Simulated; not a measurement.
# Ge8Li4Ca4, PBE: a self-consistent calculation at fixed positions

Program: an electronic-structure code (development build), plane waves with its own PAW datasets. The cell is strained, with displaced atoms. It was generated, and needn't be a real material.

## Input

Lengths are in Å, energies in eV and positions fractional. Keys for the starting density, mixing and convergence are left out.

```yaml
crystal:
  lattice:
    - [7.895035, 0.016417, 0.005749]
    - [0.007995, 3.861859, 0.000941]
    - [0.007672, 0.002579, 10.587302]
  atoms:
    - { symbol: Ge, position: [0.666494, 0.257849, 0.692736] }
    - { symbol: Ge, position: [0.825091, 0.738271, 0.187288] }
    - { symbol: Ge, position: [0.171556, 0.273549, 0.821287] }
    - { symbol: Ge, position: [0.34921, 0.782253, 0.336491] }
    - { symbol: Li, position: [0.021243, 0.248287, 0.635871] }
    - { symbol: Li, position: [0.493274, 0.774394, 0.114765] }
    - { symbol: Li, position: [0.478628, 0.255728, 0.885831] }
    - { symbol: Li, position: [0.021323, 0.735774, 0.370034] }
    - { symbol: Ge, position: [0.223834, 0.246038, 0.425384] }
    - { symbol: Ge, position: [0.271356, 0.752718, 0.934758] }
    - { symbol: Ge, position: [0.702137, 0.234616, 0.065916] }
    - { symbol: Ge, position: [0.780246, 0.753248, 0.557374] }
    - { symbol: Ca, position: [0.120503, 0.240058, 0.133104] }
    - { symbol: Ca, position: [0.356077, 0.738169, 0.632592] }
    - { symbol: Ca, position: [0.630531, 0.260836, 0.364038] }
    - { symbol: Ca, position: [0.868346, 0.710325, 0.869834] }
kpoints:
  mp_grid: { grid: [3, 5, 2], shift: [0.5, 0.5, 0.5] }
magnetization:
  spin_polarized: false
scf:
  occupations: { method: fermi_dirac, width: 0.0203 }
  lower_state_search: "off"
hamiltonian:
  pseudopotentials: { kind: paw }
  xc: pbe
basis:
  ecutwfc: 420
```

## Result

- Free energy: -42453.2834 eV per cell, -2653.3302 eV per atom (its zero depends on the PAW datasets)
- Energy extrapolated to zero smearing: -42453.2762 eV per cell
- Valence electrons: 164
- k-points at the start of the run: 15
- Spin: not polarised

Electrons near each atom are the smooth valence density's integral over a sphere (radii in Å: Ge 1.40, Li 1.40, Ca 1.40). The spheres may overlap, only waves up to 11 Å⁻¹ are summed, and the values aren't ionic charges.

| Atom | Electrons |
|---|---|
| Ge 1 | 12.95 |
| Ge 2 | 13.03 |
| Ge 3 | 13.17 |
| Ge 4 | 13.19 |
| Li 5 | 2.87 |
| Li 6 | 2.94 |
| Li 7 | 3.01 |
| Li 8 | 2.95 |
| Ge 9 | 13.19 |
| Ge 10 | 13.12 |
| Ge 11 | 13.03 |
| Ge 12 | 12.92 |
| Ca 13 | 8.47 |
| Ca 14 | 8.49 |
| Ca 15 | 8.51 |
| Ca 16 | 8.47 |

Long-wave Fourier components of the smooth valence density, as its integral over the cell times exp(-iG·r), in electrons:

| h k l | d, Å | Re | Im |
|---|---|---|---|
| 0 0 1 | 10.587 | 0.06 | -0.79 |
| 1 0 0 | 7.895 | -2.20 | -0.92 |
| 1 0 1 | 6.333 | 12.0 | 2.32 |
| 1 0 -1 | 6.325 | 7.65 | -0.50 |
| 0 0 2 | 5.294 | -1.13 | 5.34 |
| 1 0 2 | 4.400 | 41.3 | -3.55 |
| 1 0 -2 | 4.394 | -43.3 | -1.78 |
| 2 0 0 | 3.947 | -56.0 | -2.76 |
| 0 1 0 | 3.862 | -1.15 | -0.32 |
| 2 0 1 | 3.700 | 8.60 | -7.31 |
| 2 0 -1 | 3.697 | -6.45 | -2.10 |
| 0 1 1 | 3.629 | 7.22 | -7.77 |
| 0 1 -1 | 3.627 | -9.50 | 2.31 |
| 0 0 3 | 3.529 | 1.44 | -4.73 |

This state isn't known to be the ground state.
